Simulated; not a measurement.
# I2Hg, a composed functional: a self-consistent calculation at fixed positions

Program: an electronic-structure code (development build), plane waves with its own PAW datasets. The cell is a known structure type with other elements put in, then strained and with its atoms displaced. It was generated, and needn't be a real material.

## Input

Lengths are in Å, energies in eV and positions fractional. Keys for the starting density, mixing and convergence are left out.

```yaml
crystal:
  lattice:
    - [4.155506, 0.004932, -0.020743]
    - [-2.073482, 3.586127, 0.036755]
    - [-0.037107, 0.0545, 7.439977]
  atoms:
    - { symbol: I, position: [0.30881, 0.641037, 0.260514] }
    - { symbol: I, position: [0.644742, 0.332533, 0.757928] }
    - { symbol: Hg, position: [0.990569, 0.959109, 0.003792] }
kpoints:
  mp_grid: { grid: [3, 3, 2], shift: [0, 0, 0] }
magnetization:
  spin_polarized: false
scf:
  occupations: { method: gaussian, width: 0.0904 }
hamiltonian:
  pseudopotentials: { kind: paw }
  xc:
    exchange: pbe
    correlation: pbe
    exx: { coeff: 0.483, omega: 0.312 }
basis:
  ecutwfc: 420
```

## Result

The hybrid ran on the mesh above. Its free energy and density were then corrected to a 5×5×3 mesh, by adding the change that a PBE run showed between the two meshes.

- Free energy: -28864.4592 eV per cell, -9621.4864 eV per atom (its zero depends on the PAW datasets)
- Valence electrons: 54
- k-points at the start of the run: 10
- Spin: not polarised

Electrons near each atom are the smooth valence density's integral over a sphere (radii in Å: I 1.40, Hg 1.40). The spheres may overlap, only waves up to 11 Å⁻¹ are summed, and the values aren't ionic charges.

| Atom | Electrons |
|---|---|
| I 1 | 15.07 |
| I 2 | 15.08 |
| Hg 3 | 18.37 |

Long-wave Fourier components of the smooth valence density, as the integral over the cell of the density times exp(-iG·r), in electrons:

| h k l | d, Å | Re | Im |
|---|---|---|---|
| 0 0 1 | 7.439 | 18.0 | -0.44 |
| 0 0 2 | 3.720 | -9.17 | 2.06 |
| 1 0 0 | 3.600 | 2.83 | -0.82 |
| 1 -1 0 | 3.592 | 3.74 | -3.42 |
| 0 1 0 | 3.588 | 0.61 | 2.51 |
| 1 -1 -1 | 3.255 | -6.13 | -4.66 |
| 0 1 1 | 3.251 | 30.8 | 3.51 |
| 1 0 -1 | 3.242 | 31.6 | 4.90 |
| 1 0 1 | 3.239 | -5.37 | -1.18 |
| 1 -1 1 | 3.215 | 32.1 | -2.79 |
| 0 1 -1 | 3.213 | -4.75 | 1.19 |
| 1 -1 -2 | 2.605 | 18.7 | -0.24 |
| 0 1 2 | 2.602 | 20.5 | 2.00 |
| 1 0 -2 | 2.588 | 19.0 | 3.32 |

This state isn't known to be the ground state.
